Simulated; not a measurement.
# Se2, a composed functional: a self-consistent calculation at fixed positions

Program: an electronic-structure code (development build), plane waves with its own PAW datasets. The system is an isolated atom, molecule or cluster in a periodic box.

## Input

Lengths are in Å, energies in eV and positions fractional. Keys for the starting density, mixing and convergence are left out.

```yaml
crystal:
  lattice:
    - [11.122085, 0.0, 0.0]
    - [0.0, 11.122085, 0.0]
    - [0.0, 0.0, 11.122085]
  atoms:
    - { symbol: Se, position: [0.5, 0.5, 0.404322518], spin: 1.0 }
    - { symbol: Se, position: [0.5, 0.5, 0.595677482], spin: 1.0 }
kpoints:
  mp_grid: { grid: [1, 1, 1], shift: [0.0, 0.0, 0.0] }
magnetization:
  spin_polarized: true
scf:
  occupations: { method: fermi_dirac }
hamiltonian:
  pseudopotentials: { kind: paw }
  xc: { exchange: r2scan, correlation: pbesol }
basis:
  ecutwfc: 500
```

## Result

- Free energy: -10966.7479 eV per cell, -5483.3740 eV per atom (its zero depends on the PAW datasets)
- Energy extrapolated to zero smearing: -10966.7475 eV per cell
- Valence electrons: 32
- k-points at the start of the run: 1
- Spin: collinear
- Total spin moment of the cell: about 2.0 μB

Electrons near each atom are the smooth valence density's integral over a sphere (radii in Å: Se 1.40). The spheres may overlap, only waves up to 11 Å⁻¹ are summed, and the values aren't ionic charges. The spin moments are the program's own, from other spheres that don't overlap.

| Atom | Electrons | Spin moment, μB |
|---|---|---|
| Se 1 | 15.01 | 0.39 |
| Se 2 | 15.01 | 0.39 |

Long-wave Fourier components of the smooth valence density, as its integral over the cell times exp(-iG·r), in electrons:

| h k l | d, Å | Re | Im |
|---|---|---|---|
| 0 0 1 | 11.122 | -25.6 | 0.00 |
| 0 1 0 | 11.122 | -30.9 | 0.00 |
| 1 0 0 | 11.122 | -30.9 | 0.00 |
| 0 1 1 | 7.864 | 24.7 | 0.00 |
| 0 1 -1 | 7.864 | 24.7 | 0.00 |
| 1 0 1 | 7.864 | 24.7 | 0.00 |
| 1 0 -1 | 7.864 | 24.7 | 0.00 |
| 1 1 0 | 7.864 | 29.9 | 0.00 |
| 1 -1 0 | 7.864 | 29.9 | 0.00 |
| 1 1 1 | 6.421 | -23.9 | 0.00 |
| 1 1 -1 | 6.421 | -23.9 | 0.00 |
| 1 -1 1 | 6.421 | -23.9 | 0.00 |
| 1 -1 -1 | 6.421 | -23.9 | 0.00 |
| 0 0 2 | 5.561 | 10.2 | 0.00 |

This state isn't known to be the ground state.
